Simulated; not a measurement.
# FeSnF6, r2SCAN +U with spin-orbit coupling: a self-consistent calculation at fixed positions

Program: an electronic-structure code (development build), plane waves with its own PAW datasets. The cell is a known structure type with other elements put in, then strained and with its atoms displaced. It was generated, and needn't be a real material.

## Input

Lengths are in Å, energies in eV and positions fractional. Keys for the starting density, mixing and convergence are left out.

```yaml
crystal:
  lattice:
    - [2.622892, 4.317459, 0.03002]
    - [-2.882068, 4.467095, 0.049045]
    - [-2.812618, 1.579555, 4.739385]
  atoms:
    - { symbol: Fe, position: [0.502389, 0.008528, 0.506005], spin: 4, spin_axis: [-0.4906, 0.27552, 0.82668] }
    - { symbol: Sn, position: [0.995286, 0.003671, 0.004057] }
    - { symbol: F, position: [0.42197, 0.564687, 0.247812] }
    - { symbol: F, position: [0.02004, 0.180195, 0.240728] }
    - { symbol: F, position: [0.810309, 0.789118, 0.22967] }
    - { symbol: F, position: [0.587199, 0.443186, 0.754556] }
    - { symbol: F, position: [0.988084, 0.82326, 0.745007] }
    - { symbol: F, position: [0.180841, 0.242038, 0.743219] }
kpoints:
  mp_grid: { grid: [4, 5, 4], shift: [0.0, 0.5, 0.0] }
magnetization:
  noncollinear: true
  spin_orbit: true
scf:
  occupations: { method: fermi_dirac }
hamiltonian:
  pseudopotentials: { kind: paw_fr }
  xc: r2scan
  hubbard:
    projectors: all-electron-ortho-atomic
    sites: [{ species: Fe, l: d, u_eff: 6.35 }]
total_charge: 2
basis:
  ecutwfc: 500
```

## Result

- Free energy: -15375.0545 eV per cell, -1921.8818 eV per atom (its zero depends on the PAW datasets)
- Energy extrapolated to zero smearing: -15374.9716 eV per cell
- Valence electrons: 70
- k-points at the start of the run: 80
- Spin: spinor wavefunctions
- Total spin moment of the cell: about (-2.9, 1.6, 5.0) μB

Electrons near each atom are the smooth valence density's integral over a sphere (radii in Å: Fe 1.40, Sn 1.40, F 0.96). The spheres may overlap, only waves up to 11 Å⁻¹ are summed, and the values aren't ionic charges. The spin moments are the program's own, under a smooth weight round each atom that overlaps its neighbours', so an atom can show some of a neighbour's spin and they needn't add up to the total.

| Atom | Electrons | Spin moment (x, y, z), μB |
|---|---|---|
| Fe 1 | 13.71 | -2.17, 1.22, 3.66 |
| Sn 2 | 12.63 | -0.01, 0.01, 0.01 |
| F 3 | 6.57 | -0.13, 0.07, 0.23 |
| F 4 | 6.59 | -0.12, 0.07, 0.20 |
| F 5 | 6.71 | -0.05, 0.03, 0.08 |
| F 6 | 6.58 | -0.13, 0.07, 0.21 |
| F 7 | 6.55 | -0.15, 0.08, 0.25 |
| F 8 | 6.61 | -0.10, 0.06, 0.16 |

Eigenvalues of the Hubbard occupation matrices (spin and orbital together):

- Fe 1 3d: 0.02 0.02 0.02 0.10 0.17 0.99 0.99 0.99 0.99 0.99

Long-wave Fourier components of the smooth valence density, as its integral over the cell times exp(-iG·r), in electrons:

| h k l | d, Å | Re | Im |
|---|---|---|---|
| 0 0 1 | 4.716 | -1.46 | 0.24 |
| 0 1 1 | 4.551 | 3.36 | -0.03 |
| 1 0 0 | 4.332 | 4.07 | 0.65 |
| 1 1 0 | 4.170 | 3.43 | 0.85 |
| 0 1 0 | 3.935 | 17.3 | -0.82 |
| 1 0 -1 | 3.817 | 17.5 | 1.23 |
| 1 1 1 | 3.757 | 17.6 | -1.55 |
| 0 1 2 | 2.864 | 22.7 | -2.79 |
| 1 0 1 | 2.796 | 21.4 | 0.73 |
| 1 -1 -1 | 2.749 | 4.19 | 2.02 |
| 1 1 -1 | 2.730 | 20.4 | 0.07 |
| 1 2 1 | 2.645 | 4.17 | -1.42 |
| 2 1 0 | 2.523 | 3.40 | 0.23 |
| 0 1 -1 | 2.420 | -7.25 | 1.46 |

This state isn't known to be the ground state.
